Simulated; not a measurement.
# Co2NiC6N6, RPBE: a self-consistent calculation at fixed positions

Program: an electronic-structure code (development build), plane waves with its own PAW datasets. The cell is a known structure type with other elements put in, then strained and with its atoms displaced. It was generated, and needn't be a real material.

## Input

Lengths are in Å, energies in eV and positions fractional. Keys for the starting density, mixing and convergence are left out.

```yaml
crystal:
  lattice:
    - [-0.029819, 5.231786, 5.306637]
    - [4.975415, 0.092547, 5.18427]
    - [5.063868, 5.197873, 0.004094]
  atoms:
    - { symbol: Co, position: [0.484578, 0.509329, 0.510216] }
    - { symbol: Co, position: [0.252172, 0.237453, 0.245134] }
    - { symbol: Ni, position: [0.011535, 0.975401, 0.008625] }
    - { symbol: C, position: [0.814444, 0.179115, 0.179736] }
    - { symbol: C, position: [0.790934, 0.209363, 0.811308] }
    - { symbol: C, position: [0.183697, 0.820763, 0.773481] }
    - { symbol: C, position: [0.171156, 0.822074, 0.182659] }
    - { symbol: C, position: [0.827904, 0.807974, 0.182724] }
    - { symbol: C, position: [0.206293, 0.171243, 0.816451] }
    - { symbol: "N", position: [0.711289, 0.321788, 0.30132] }
    - { symbol: "N", position: [0.674182, 0.314847, 0.69056] }
    - { symbol: "N", position: [0.291707, 0.701924, 0.671328] }
    - { symbol: "N", position: [0.325246, 0.682519, 0.300756] }
    - { symbol: "N", position: [0.674327, 0.683985, 0.320319] }
    - { symbol: "N", position: [0.305982, 0.321759, 0.711889] }
kpoints:
  mp_grid: { grid: [3, 3, 3], shift: [0.5, 0.0, 0.0] }
magnetization:
  spin_polarized: false
scf:
  occupations: { method: gaussian, width: 0.0173 }
  lower_state_search: "off"
hamiltonian:
  pseudopotentials: { kind: paw }
  xc: rpbe
basis:
  ecutwfc: 420
```

## Result

- Free energy: -19914.0434 eV per cell, -1327.6029 eV per atom (its zero depends on the PAW datasets)
- Energy extrapolated to zero smearing: -19914.0354 eV per cell
- Valence electrons: 106
- k-points at the start of the run: 14
- Spin: not polarised

Electrons near each atom are the smooth valence density's integral over a sphere (radii in Å: Co 1.39, Ni 1.38, C 1.06, N 1.02). The spheres may overlap, only waves up to 11 Å⁻¹ are summed, and the values aren't ionic charges.

| Atom | Electrons |
|---|---|
| Co 1 | 17.94 |
| Co 2 | 15.62 |
| Ni 3 | 18.94 |
| C 4 | 3.96 |
| C 5 | 4.24 |
| C 6 | 4.79 |
| C 7 | 3.95 |
| C 8 | 3.72 |
| C 9 | 3.95 |
| N 10 | 4.92 |
| N 11 | 5.19 |
| N 12 | 5.57 |
| N 13 | 4.84 |
| N 14 | 4.75 |
| N 15 | 4.99 |

Long-wave Fourier components of the smooth valence density, as its integral over the cell times exp(-iG·r), in electrons:

| h k l | d, Å | Re | Im |
|---|---|---|---|
| 1 0 0 | 6.012 | -1.39 | -18.1 |
| 1 1 1 | 5.966 | -5.34 | 16.5 |
| 0 0 1 | 5.964 | -0.66 | -14.9 |
| 0 1 0 | 5.827 | -0.53 | -11.5 |
| 1 1 0 | 5.241 | 36.3 | 0.36 |
| 1 0 1 | 5.167 | 35.6 | -1.95 |
| 0 1 1 | 5.033 | 35.1 | -3.37 |
| 2 1 1 | 3.725 | 37.7 | 2.01 |
| 1 0 -1 | 3.673 | 35.4 | 2.28 |
| 0 1 -1 | 3.635 | 35.9 | 1.67 |
| 1 1 2 | 3.627 | 36.4 | -3.47 |
| 1 2 1 | 3.589 | 37.4 | 3.94 |
| 1 -1 0 | 3.584 | 35.4 | -3.97 |
| 2 1 0 | 3.183 | 1.97 | 12.9 |

This state isn't known to be the ground state.
